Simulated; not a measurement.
# Ir2P, a composed functional: a self-consistent calculation at fixed positions

Program: an electronic-structure code (development build), plane waves with its own PAW datasets. The cell matches entry 1011371 of the Crystallography Open Database, at 1.049 times its volume per atom.

## Input

Lengths are in Å, energies in eV and positions fractional. Keys for the starting density, mixing and convergence are left out.

```yaml
crystal:
  lattice:
    - [0.0, 2.81190652, 2.81190652]
    - [2.81190652, 0.0, 2.81190652]
    - [2.81190652, 2.81190652, 0.0]
  atoms:
    - { symbol: Ir, position: [0.25, 0.25, 0.25] }
    - { symbol: Ir, position: [0.75, 0.75, 0.75] }
    - { symbol: P, position: [0.0, 0.0, 0.0] }
kpoints:
  mp_grid: { grid: [6, 6, 6], shift: [0.0, 0.0, 0.0] }
magnetization:
  spin_polarized: false
scf:
  occupations: { method: fermi_dirac }
  lower_state_search: "off"
hamiltonian:
  pseudopotentials: { kind: paw }
  xc: { exchange: { rpw86: 0.55, b88: 0.45 }, correlation: lyp }
basis:
  ecutwfc: 420
```

## Result

- Free energy: -24728.3520 eV per cell, -8242.7840 eV per atom (its zero depends on the PAW datasets)
- Energy extrapolated to zero smearing: -24728.3326 eV per cell
- Valence electrons: 39
- k-points at the start of the run: 16
- Spin: not polarised

Electrons near each atom are the smooth valence density's integral over a sphere (radii in Å: Ir 1.40, P 1.39). The spheres may overlap, only waves up to 11 Å⁻¹ are summed, and the values aren't ionic charges.

| Atom | Electrons |
|---|---|
| Ir 1 | 16.25 |
| Ir 2 | 16.25 |
| P 3 | 5.54 |

Long-wave Fourier components of the smooth valence density, as its integral over the cell times exp(-iG·r), in electrons:

| h k l | d, Å | Re | Im |
|---|---|---|---|
| 0 0 1 | 3.247 | 2.04 | 0.00 |
| 0 1 0 | 3.247 | 2.04 | 0.00 |
| 1 0 0 | 3.247 | 2.04 | 0.00 |
| 1 1 1 | 3.247 | 2.04 | 0.00 |
| 0 1 1 | 2.812 | -17.1 | 0.00 |
| 1 0 1 | 2.812 | -17.1 | 0.00 |
| 1 1 0 | 2.812 | -17.1 | 0.00 |
| 1 2 1 | 1.988 | 11.6 | 0.00 |
| 2 1 1 | 1.988 | 11.6 | 0.00 |
| 0 1 -1 | 1.988 | 11.6 | 0.00 |
| 1 0 -1 | 1.988 | 11.6 | 0.00 |
| 1 1 2 | 1.988 | 11.6 | 0.00 |
| 1 -1 0 | 1.988 | 11.6 | 0.00 |
| 0 1 2 | 1.696 | -0.14 | 0.00 |

This state isn't known to be the ground state.
